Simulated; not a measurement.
# W2Ga4, PBE with spin-orbit coupling: a self-consistent calculation at fixed positions

Program: an electronic-structure code (development build), plane waves with its own PAW datasets. The cell is a known structure type with other elements put in, at an estimated volume. It was generated, and needn't be a real material.

## Input

Lengths are in Å, energies in eV and positions fractional. Keys for the starting density, mixing and convergence are left out.

```yaml
crystal:
  lattice:
    - [3.335109, 3.335109, 0.0]
    - [-3.335109, 3.335109, 0.0]
    - [1.667555, 1.667555, -4.480297]
  atoms:
    - { symbol: W, position: [0.0, 0.0, 0.0], spin: 1, spin_axis: [0.32936, 0.32936, -0.8849] }
    - { symbol: W, position: [0.5, 0.5, 0.0], spin: 1, spin_axis: [0.32936, 0.32936, -0.8849] }
    - { symbol: Ga, position: [0.333, 0.0, 0.334] }
    - { symbol: Ga, position: [0.833, 0.5, 0.334] }
    - { symbol: Ga, position: [0.167, 0.5, 0.666] }
    - { symbol: Ga, position: [0.667, 0.0, 0.666] }
kpoints:
  mp_grid: { grid: [4, 4, 4], shift: [0.0, 0.0, 0.5] }
magnetization:
  noncollinear: true
  spin_orbit: true
scf:
  occupations: { method: fermi_dirac }
hamiltonian:
  pseudopotentials: { kind: paw_fr }
  xc: pbe
basis:
  ecutwfc: 420
```

## Result

- Free energy: -35949.6463 eV per cell, -5991.6077 eV per atom (its zero depends on the PAW datasets)
- Energy extrapolated to zero smearing: -35949.5593 eV per cell
- Valence electrons: 80
- k-points at the start of the run: 24
- Spin: spinor wavefunctions, with every site's spin moment under 0.01 μB

Electrons near each atom are the smooth valence density's integral over a sphere (radii in Å: W 1.40, Ga 1.40). The spheres may overlap, only waves up to 11 Å⁻¹ are summed, and the values aren't ionic charges.

| Atom | Electrons |
|---|---|
| W 1 | 12.20 |
| W 2 | 12.20 |
| Ga 3 | 12.14 |
| Ga 4 | 12.14 |
| Ga 5 | 12.14 |
| Ga 6 | 12.14 |

Long-wave Fourier components of the smooth valence density, as its integral over the cell times exp(-iG·r), in electrons:

| h k l | d, Å | Re | Im |
|---|---|---|---|
| 0 0 1 | 4.480 | -1.20 | 0.00 |
| 1 1 1 | 3.126 | -3.23 | 0.00 |
| 1 -1 1 | 3.126 | -3.23 | 0.00 |
| 1 1 0 | 3.126 | -3.23 | 0.00 |
| 1 -1 0 | 3.126 | -3.23 | 0.00 |
| 0 2 0 | 2.358 | 41.6 | 0.00 |
| 2 0 1 | 2.358 | 41.6 | 0.00 |
| 0 0 2 | 2.240 | -5.36 | 0.00 |
| 1 1 2 | 2.225 | 39.4 | 0.00 |
| 1 -1 2 | 2.225 | 39.4 | 0.00 |
| 1 1 -1 | 2.225 | 39.4 | 0.00 |
| 1 -1 -1 | 2.225 | 39.4 | 0.00 |
| 2 0 2 | 2.087 | -6.04 | 0.00 |
| 0 2 1 | 2.087 | -6.04 | 0.00 |

This state isn't known to be the ground state.
